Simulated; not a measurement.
# Pr2Fe2O2As2, PBE +U with spin-orbit coupling: a self-consistent calculation at fixed positions

Program: an electronic-structure code (development build), plane waves with its own PAW datasets. The cell matches entry 1521789 of the Crystallography Open Database, at 1.048 times its volume per atom.

## Input

Lengths are in Å, energies in eV and positions fractional. Keys for the starting density, mixing and convergence are left out.

```yaml
crystal:
  lattice:
    - [4.04727895, 0.0, 0.0]
    - [0.0, 4.04727895, 0.0]
    - [0.0, 0.0, 8.72932561]
  atoms:
    - { symbol: Pr, position: [0.25, 0.25, 0.1399], spin: 2, spin_axis: [-0.99225, 0.12348, 0.0141] }
    - { symbol: Pr, position: [0.75, 0.75, 0.8601], spin: 2, spin_axis: [-0.27637, -0.01386, 0.96095] }
    - { symbol: Fe, position: [0.75, 0.25, 0.5], spin: 4, spin_axis: [0.7836, -0.60197, 0.15363] }
    - { symbol: Fe, position: [0.25, 0.75, 0.5], spin: 4, spin_axis: [-0.0527, -0.91194, -0.40694] }
    - { symbol: O, position: [0.75, 0.25, 0.0] }
    - { symbol: O, position: [0.25, 0.75, 0.0] }
    - { symbol: As, position: [0.25, 0.25, 0.6565] }
    - { symbol: As, position: [0.75, 0.75, 0.3435] }
kpoints:
  mp_grid: { grid: [5, 5, 2], shift: [0.5, 0.5, 0.0] }
magnetization:
  noncollinear: true
  spin_orbit: true
scf:
  occupations: { method: fermi_dirac }
hamiltonian:
  pseudopotentials: { kind: paw_fr }
  xc: pbe
  hubbard:
    projectors: atomic
    sites:
      - { species: Fe, l: d, u: 4.59, j: 0.57 }
      - { species: Pr, l: f, u: 6.14, j: 0.79 }
basis:
  ecutwfc: 420
```

## Result

- Free energy: -33695.9109 eV per cell, -4211.9889 eV per atom (its zero depends on the PAW datasets)
- Energy extrapolated to zero smearing: -33695.8735 eV per cell
- Valence electrons: 100
- k-points at the start of the run: 50
- Spin: spinor wavefunctions
- Total spin moment of the cell: about (-0.1, 0.0, 0.0) μB

Electrons near each atom are the smooth valence density's integral over a sphere (radii in Å: Pr 1.40, Fe 1.40, O 0.95, As 1.40). The spheres may overlap, only waves up to 11 Å⁻¹ are summed, and the values aren't ionic charges. The spin moments are the program's own, under a smooth weight round each atom that overlaps its neighbours', so an atom can show some of a neighbour's spin and they needn't add up to the total.

| Atom | Electrons | Spin moment (x, y, z), μB |
|---|---|---|
| Pr 1 | 10.41 | -0.06, 0.00, -0.03 |
| Pr 2 | 10.41 | -0.06, 0.00, 0.04 |
| Fe 3 | 15.60 | 0.74, 2.48, 0.37 |
| Fe 4 | 15.60 | -0.73, -2.48, -0.37 |
| O 5 | 5.71 | 0.00, 0.00, 0.00 |
| O 6 | 5.71 | 0.00, 0.00, 0.00 |
| As 7 | 14.31 | 0.00, -0.01, 0.00 |
| As 8 | 14.31 | 0.00, 0.01, 0.00 |

Eigenvalues of the Hubbard occupation matrices (spin and orbital together):

- Pr 1 4f: 0.01 0.01 0.01 0.01 0.01 0.01 0.01 0.01 0.02 0.02 0.03 0.04 1.00 1.00
- Pr 2 4f: 0.01 0.01 0.01 0.01 0.01 0.01 0.01 0.01 0.02 0.02 0.03 0.04 1.00 1.00
- Fe 3 3d: 0.09 0.14 0.18 0.85 0.86 0.95 0.95 0.98 0.98 0.99
- Fe 4 3d: 0.09 0.14 0.18 0.85 0.86 0.95 0.95 0.98 0.98 0.99

Long-wave Fourier components of the smooth valence density, as its integral over the cell times exp(-iG·r), in electrons:

| h k l | d, Å | Re | Im |
|---|---|---|---|
| 0 0 1 | 8.729 | -19.9 | 0.00 |
| 0 0 2 | 4.365 | 25.1 | 0.00 |
| 1 0 0 | 4.047 | -0.03 | 0.00 |
| 0 1 1 | 3.672 | 7.96 | 0.00 |
| 0 1 -1 | 3.672 | -7.96 | 0.00 |
| 1 0 1 | 3.672 | 7.98 | 0.00 |
| 1 0 -1 | 3.672 | -7.83 | 0.00 |
| 0 1 2 | 2.968 | -29.3 | 0.00 |
| 0 1 -2 | 2.968 | 29.3 | 0.00 |
| 1 0 2 | 2.968 | -29.4 | 0.00 |
| 1 0 -2 | 2.968 | 29.2 | 0.00 |
| 0 0 3 | 2.910 | -3.49 | 0.00 |
| 1 1 0 | 2.862 | 1.02 | 0.00 |
| 1 -1 0 | 2.862 | -1.02 | 0.00 |

This state isn't known to be the ground state. An open f shell has many self-consistent states, and a run often ends in a higher one.
